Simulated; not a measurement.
# Re4Rh2, PBE: a self-consistent calculation at fixed positions

Program: an electronic-structure code (development build), plane waves with its own PAW datasets. The cell is a known structure type with other elements put in, at an estimated volume. It was generated, and needn't be a real material.

## Input

Lengths are in Å, energies in eV and positions fractional. Keys for the starting density, mixing and convergence are left out.

```yaml
crystal:
  lattice:
    - [0.0, 3.4112983, 0.0]
    - [5.11293494, -1.70564915, 0.0]
    - [0.99036018, 0.0, -4.43789938]
  atoms:
    - { symbol: Re, position: [0.156, 0.312, 0.679] }
    - { symbol: Re, position: [0.844, 0.688, 0.321] }
    - { symbol: Re, position: [0.576, 0.152, 0.204] }
    - { symbol: Re, position: [0.424, 0.848, 0.796] }
    - { symbol: Rh, position: [0.226, 0.452, 0.18] }
    - { symbol: Rh, position: [0.774, 0.548, 0.82] }
kpoints:
  mp_grid: { grid: [6, 4, 4], shift: [0.0, 0.5, 0.5] }
magnetization:
  spin_polarized: false
scf:
  occupations: { method: fermi_dirac }
  lower_state_search: "off"
hamiltonian:
  pseudopotentials: { kind: paw }
  xc: pbe
basis:
  ecutwfc: 420
```

## Result

- Free energy: -56263.5199 eV per cell, -9377.2533 eV per atom (its zero depends on the PAW datasets)
- Energy extrapolated to zero smearing: -56263.4382 eV per cell
- Valence electrons: 94
- k-points at the start of the run: 48
- Spin: not polarised

Electrons near each atom are the smooth valence density's integral over a sphere (radii in Å: Re 1.40, Rh 1.40). The spheres may overlap, only waves up to 11 Å⁻¹ are summed, and the values aren't ionic charges.

| Atom | Electrons |
|---|---|
| Re 1 | 14.61 |
| Re 2 | 14.61 |
| Re 3 | 14.36 |
| Re 4 | 14.36 |
| Rh 5 | 18.61 |
| Rh 6 | 18.61 |

Long-wave Fourier components of the smooth valence density, as its integral over the cell times exp(-iG·r), in electrons:

| h k l | d, Å | Re | Im |
|---|---|---|---|
| 0 1 0 | 4.990 | -22.3 | 0.00 |
| 0 0 1 | 4.438 | 8.27 | 0.00 |
| 0 1 1 | 3.746 | -9.13 | 0.00 |
| 1 0 0 | 3.228 | -2.50 | 0.00 |
| 1 -1 0 | 3.228 | -2.50 | 0.00 |
| 0 1 -1 | 3.007 | 1.66 | 0.00 |
| 1 0 1 | 2.703 | -6.02 | 0.00 |
| 1 -1 -1 | 2.703 | -6.02 | 0.00 |
| 1 0 -1 | 2.527 | -5.13 | 0.00 |
| 1 -1 1 | 2.527 | -5.13 | 0.00 |
| 0 2 0 | 2.495 | 1.06 | 0.00 |
| 0 2 1 | 2.411 | -1.83 | 0.00 |
| 1 1 0 | 2.382 | -21.1 | 0.00 |
| 1 -2 0 | 2.382 | -21.1 | 0.00 |

This state isn't known to be the ground state.
